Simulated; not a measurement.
# Se4CrNb2, LDA with spin-orbit coupling: a self-consistent calculation at fixed positions

Program: an electronic-structure code (development build), plane waves with its own PAW datasets. The cell is strained, with displaced atoms. It was generated, and needn't be a real material.

## Input

Lengths are in Å, energies in eV and positions fractional. Keys for the starting density, mixing and convergence are left out.

```yaml
crystal:
  lattice:
    - [-0.001237, 3.408373, 0.000536]
    - [3.893552, -1.704752, 5.382964]
    - [2.978013, -0.001927, -5.38283]
  atoms:
    - { symbol: Se, position: [0.68889, 0.284385, 0.957466] }
    - { symbol: Se, position: [0.285543, 0.707746, 0.990769] }
    - { symbol: Cr, position: [0.936881, 0.011641, 0.984746], spin: 3, spin_axis: [0.4841, -0.00031, -0.87501] }
    - { symbol: Se, position: [0.864788, 0.801695, 0.573424] }
    - { symbol: Se, position: [0.158397, 0.1941, 0.439394] }
    - { symbol: Nb, position: [0.319755, 0.551852, 0.329856], spin: 1, spin_axis: [0.4841, -0.00031, -0.87501] }
    - { symbol: Nb, position: [0.759371, 0.505372, 0.701651], spin: 1, spin_axis: [0.4841, -0.00031, -0.87501] }
kpoints:
  mp_grid: { grid: [6, 3, 3], shift: [0.0, 0.5, 0.5] }
magnetization:
  noncollinear: true
  spin_orbit: true
scf:
  occupations: { method: methfessel_paxton, width: 0.1448 }
hamiltonian:
  pseudopotentials: { kind: paw_fr }
  xc: lda
basis:
  ecutwfc: 420
```

## Result

- Free energy: -33746.6465 eV per cell, -4820.9495 eV per atom (its zero depends on the PAW datasets)
- Energy extrapolated to zero smearing: -33746.6468 eV per cell
- Valence electrons: 104
- k-points at the start of the run: 54
- Spin: spinor wavefunctions
- Total spin moment of the cell: about (2.3, -1.4, -1.5) μB

Electrons near each atom are the smooth valence density's integral over a sphere (radii in Å: Se 1.40, Cr 1.40, Nb 1.40). The spheres may overlap, only waves up to 11 Å⁻¹ are summed, and the values aren't ionic charges. The spin moments are the program's own, under a smooth weight round each atom that overlaps its neighbours', so an atom can show some of a neighbour's spin and they needn't add up to the total.

| Atom | Electrons | Spin moment (x, y, z), μB |
|---|---|---|
| Se 1 | 15.26 | 0.02, -0.01, -0.01 |
| Se 2 | 15.49 | 0.00, 0.00, 0.00 |
| Cr 3 | 13.50 | 1.91, -1.18, -1.25 |
| Se 4 | 15.69 | 0.02, -0.01, -0.01 |
| Se 5 | 15.14 | 0.01, 0.00, 0.00 |
| Nb 6 | 11.64 | 0.04, -0.02, -0.02 |
| Nb 7 | 11.91 | 0.02, -0.01, -0.01 |

Long-wave Fourier components of the smooth valence density, as its integral over the cell times exp(-iG·r), in electrons:

| h k l | d, Å | Re | Im |
|---|---|---|---|
| 0 1 0 | 6.012 | -5.99 | 2.85 |
| 0 0 1 | 5.567 | 5.84 | 7.58 |
| 0 1 -1 | 5.383 | 10.2 | -1.03 |
| 0 1 1 | 3.423 | -1.36 | -2.20 |
| 0 2 -1 | 3.295 | 11.1 | 1.69 |
| 1 -1 0 | 3.280 | 11.6 | 1.45 |
| 1 0 0 | 3.279 | 13.4 | 3.04 |
| 0 1 -2 | 3.073 | 0.32 | -0.47 |
| 0 2 0 | 3.006 | -14.9 | -7.45 |
| 1 0 -1 | 2.982 | 12.9 | 1.26 |
| 1 -1 1 | 2.980 | -13.0 | 1.29 |
| 0 0 2 | 2.784 | 33.3 | 8.83 |
| 1 -1 -1 | 2.693 | -41.4 | 5.71 |
| 0 2 -2 | 2.692 | -36.8 | 0.81 |

This state isn't known to be the ground state.
